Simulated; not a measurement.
# Ba2TlYO6, PBE: a self-consistent calculation at fixed positions

Program: an electronic-structure code (development build), plane waves with its own PAW datasets. The cell is a known structure type with other elements put in, at an estimated volume. It was generated, and needn't be a real material.

## Input

Lengths are in Å, energies in eV and positions fractional. Keys for the starting density, mixing and convergence are left out.

```yaml
crystal:
  lattice:
    - [0.0, 4.218454, 4.218454]
    - [4.218454, 0.0, 4.218454]
    - [4.218454, 4.218454, 0.0]
  atoms:
    - { symbol: Ba, position: [0.25, 0.25, 0.25] }
    - { symbol: Ba, position: [0.75, 0.75, 0.75] }
    - { symbol: Tl, position: [0.0, 0.0, 0.0] }
    - { symbol: "Y", position: [0.5, 0.5, 0.5] }
    - { symbol: O, position: [0.754, 0.246, 0.246] }
    - { symbol: O, position: [0.246, 0.754, 0.246] }
    - { symbol: O, position: [0.246, 0.754, 0.754] }
    - { symbol: O, position: [0.754, 0.246, 0.754] }
    - { symbol: O, position: [0.246, 0.246, 0.754] }
    - { symbol: O, position: [0.754, 0.754, 0.246] }
kpoints:
  mp_grid: { grid: [4, 4, 4], shift: [0.0, 0.0, 0.0] }
magnetization:
  spin_polarized: false
scf:
  occupations: { method: fermi_dirac }
  lower_state_search: "off"
hamiltonian:
  pseudopotentials: { kind: paw }
  xc: pbe
total_charge: 1
basis:
  ecutwfc: 420
```

## Result

- Free energy: -30610.1888 eV per cell, -3061.0189 eV per atom (its zero depends on the PAW datasets)
- Energy extrapolated to zero smearing: -30610.0723 eV per cell
- Valence electrons: 79
- k-points at the start of the run: 8
- Spin: not polarised

Electrons near each atom are the smooth valence density's integral over a sphere (radii in Å: Ba 1.40, Tl 1.40, Y 1.40, O 0.95). The spheres may overlap, only waves up to 11 Å⁻¹ are summed, and the values aren't ionic charges.

| Atom | Electrons |
|---|---|
| Ba 1 | 7.32 |
| Ba 2 | 7.32 |
| Tl 3 | 11.79 |
| Y 4 | 9.39 |
| O 5 | 5.59 |
| O 6 | 5.59 |
| O 7 | 5.59 |
| O 8 | 5.59 |
| O 9 | 5.59 |
| O 10 | 5.59 |

Long-wave Fourier components of the smooth valence density, as its integral over the cell times exp(-iG·r), in electrons:

| h k l | d, Å | Re | Im |
|---|---|---|---|
| 0 0 1 | 4.871 | 2.66 | 0.00 |
| 0 1 0 | 4.871 | 2.66 | 0.00 |
| 1 0 0 | 4.871 | 2.66 | 0.00 |
| 1 1 1 | 4.871 | 2.66 | 0.00 |
| 0 1 1 | 4.218 | 15.5 | 0.00 |
| 1 0 1 | 4.218 | 15.5 | 0.00 |
| 1 1 0 | 4.218 | 15.5 | 0.00 |
| 1 2 1 | 2.983 | 9.80 | 0.00 |
| 2 1 1 | 2.983 | 9.80 | 0.00 |
| 0 1 -1 | 2.983 | 9.80 | 0.00 |
| 1 0 -1 | 2.983 | 9.80 | 0.00 |
| 1 1 2 | 2.983 | 9.80 | 0.00 |
| 1 -1 0 | 2.983 | 9.80 | 0.00 |
| 0 1 2 | 2.544 | 1.12 | 0.00 |

This state isn't known to be the ground state.
